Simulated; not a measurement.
# Zn6Ge2Cl6, PBE: a self-consistent calculation at fixed positions

Program: an electronic-structure code (development build), plane waves with its own PAW datasets. The cell is a known structure type with other elements put in, at an estimated volume. It was generated, and needn't be a real material.

## Input

Lengths are in Å, energies in eV and positions fractional. Keys for the starting density, mixing and convergence are left out.

```yaml
crystal:
  lattice:
    - [3.627157, 6.282419, 0.0]
    - [-3.627157, 6.282419, 0.0]
    - [0.0, 0.0, 6.77912]
  atoms:
    - { symbol: Zn, position: [0.0, 0.0, 0.5] }
    - { symbol: Zn, position: [0.5, 0.5, 0.0] }
    - { symbol: Zn, position: [0.0, 0.5, 0.0] }
    - { symbol: Zn, position: [0.5, 0.0, 0.0] }
    - { symbol: Zn, position: [0.3333, 0.3334, 0.4935] }
    - { symbol: Zn, position: [0.6667, 0.6666, 0.5065] }
    - { symbol: Ge, position: [0.3333, 0.3334, 0.8403] }
    - { symbol: Ge, position: [0.6667, 0.6666, 0.1597] }
    - { symbol: Cl, position: [0.1669, 0.1655, 0.3316] }
    - { symbol: Cl, position: [0.6676, 0.1669, 0.3316] }
    - { symbol: Cl, position: [0.1655, 0.6676, 0.3316] }
    - { symbol: Cl, position: [0.8331, 0.8345, 0.6684] }
    - { symbol: Cl, position: [0.3324, 0.8331, 0.6684] }
    - { symbol: Cl, position: [0.8345, 0.3324, 0.6684] }
kpoints:
  mp_grid: { grid: [3, 3, 3], shift: [0.0, 0.0, 0.5] }
magnetization:
  spin_polarized: false
scf:
  occupations: { method: fermi_dirac }
  lower_state_search: "off"
hamiltonian:
  pseudopotentials: { kind: paw }
  xc: pbe
basis:
  ecutwfc: 420
```

## Result

- Free energy: -34987.0941 eV per cell, -2499.0782 eV per atom (its zero depends on the PAW datasets)
- Energy extrapolated to zero smearing: -34986.9940 eV per cell
- Valence electrons: 142
- k-points at the start of the run: 14
- Spin: not polarised

Electrons near each atom are the smooth valence density's integral over a sphere (radii in Å: Zn 1.40, Ge 1.40, Cl 1.28). The spheres may overlap, only waves up to 11 Å⁻¹ are summed, and the values aren't ionic charges.

| Atom | Electrons |
|---|---|
| Zn 1 | 11.41 |
| Zn 2 | 11.14 |
| Zn 3 | 11.14 |
| Zn 4 | 11.14 |
| Zn 5 | 11.30 |
| Zn 6 | 11.30 |
| Ge 7 | 13.08 |
| Ge 8 | 13.08 |
| Cl 9 | 6.26 |
| Cl 10 | 6.26 |
| Cl 11 | 6.26 |
| Cl 12 | 6.26 |
| Cl 13 | 6.26 |
| Cl 14 | 6.26 |

Long-wave Fourier components of the smooth valence density, as its integral over the cell times exp(-iG·r), in electrons:

| h k l | d, Å | Re | Im |
|---|---|---|---|
| 0 0 1 | 6.779 | -4.18 | 0.00 |
| 0 1 0 | 6.282 | -17.4 | 0.00 |
| 1 0 0 | 6.282 | -17.4 | 0.00 |
| 1 1 0 | 6.282 | -17.4 | 0.00 |
| 0 1 1 | 4.608 | -10.3 | 0.00 |
| 0 1 -1 | 4.608 | -27.5 | 0.00 |
| 1 0 1 | 4.608 | -10.3 | 0.00 |
| 1 0 -1 | 4.608 | -27.6 | 0.00 |
| 1 1 1 | 4.608 | -27.6 | 0.00 |
| 1 1 -1 | 4.608 | -10.3 | 0.00 |
| 1 -1 0 | 3.627 | 30.8 | 0.00 |
| 1 2 0 | 3.627 | 30.8 | 0.00 |
| 2 1 0 | 3.627 | 30.8 | 0.00 |
| 0 0 2 | 3.390 | 32.1 | 0.00 |

This state isn't known to be the ground state.
